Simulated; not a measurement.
# Ba2Mo2O8, PBE: a self-consistent calculation at fixed positions

Program: an electronic-structure code (development build), plane waves with its own PAW datasets. The cell matches entry 2300459 of the Crystallography Open Database, at 1.032 times its volume per atom.

## Input

Lengths are in Å, energies in eV and positions fractional. Keys for the starting density, mixing and convergence are left out.

```yaml
crystal:
  lattice:
    - [0.0, 5.643427, 0.0]
    - [5.643427, 0.0, 0.0]
    - [2.821713, 2.821713, -6.481924]
  atoms:
    - { symbol: Ba, position: [0.875, 0.625, 0.75] }
    - { symbol: Ba, position: [0.125, 0.375, 0.25] }
    - { symbol: Mo, position: [0.375, 0.125, 0.75] }
    - { symbol: Mo, position: [0.625, 0.875, 0.25] }
    - { symbol: O, position: [0.18532, 0.27827, 0.90008] }
    - { symbol: O, position: [0.77827, 0.9146, 0.40008] }
    - { symbol: O, position: [0.4146, 0.82165, 0.90008] }
    - { symbol: O, position: [0.32165, 0.68532, 0.40008] }
    - { symbol: O, position: [0.81468, 0.72173, 0.09992] }
    - { symbol: O, position: [0.22173, 0.0854, 0.59992] }
    - { symbol: O, position: [0.5854, 0.17835, 0.09992] }
    - { symbol: O, position: [0.67835, 0.31468, 0.59992] }
kpoints:
  mp_grid: { grid: [4, 4, 3], shift: [0.0, 0.0, 0.5] }
magnetization:
  spin_polarized: false
scf:
  occupations: { method: fermi_dirac }
  lower_state_search: "off"
hamiltonian:
  pseudopotentials: { kind: paw }
  xc: pbe
basis:
  ecutwfc: 420
```

## Result

- Free energy: -26361.4917 eV per cell, -2196.7910 eV per atom (its zero depends on the PAW datasets)
- Energy extrapolated to zero smearing: -26361.4917 eV per cell
- Valence electrons: 96
- k-points at the start of the run: 26
- Spin: not polarised

Electrons near each atom are the smooth valence density's integral over a sphere (radii in Å: Ba 1.40, Mo 1.40, O 0.95). The spheres may overlap, only waves up to 11 Å⁻¹ are summed, and the values aren't ionic charges.

| Atom | Electrons |
|---|---|
| Ba 1 | 7.33 |
| Ba 2 | 7.33 |
| Mo 3 | 14.81 |
| Mo 4 | 14.81 |
| O 5 | 5.77 |
| O 6 | 5.77 |
| O 7 | 5.77 |
| O 8 | 5.77 |
| O 9 | 5.77 |
| O 10 | 5.77 |
| O 11 | 5.77 |
| O 12 | 5.77 |

Long-wave Fourier components of the smooth valence density, as its integral over the cell times exp(-iG·r), in electrons:

| h k l | d, Å | Re | Im |
|---|---|---|---|
| 0 1 0 | 5.174 | 14.1 | 0.00 |
| 0 1 1 | 5.174 | 14.1 | 0.00 |
| 1 0 0 | 5.174 | -14.1 | 0.00 |
| 1 0 1 | 5.174 | 14.1 | 0.00 |
| 0 1 2 | 3.431 | -16.2 | 0.00 |
| 0 1 -1 | 3.431 | -16.2 | 0.00 |
| 1 0 2 | 3.431 | 16.2 | 0.00 |
| 1 0 -1 | 3.431 | -16.2 | 0.00 |
| 1 -1 1 | 3.398 | 27.5 | 0.00 |
| 1 -1 -1 | 3.398 | -27.5 | 0.00 |
| 1 1 0 | 3.398 | -27.5 | 0.00 |
| 1 1 2 | 3.398 | 27.5 | 0.00 |
| 0 0 2 | 3.241 | -12.3 | 0.00 |
| 0 2 1 | 2.822 | 5.87 | 0.00 |

This state isn't known to be the ground state.
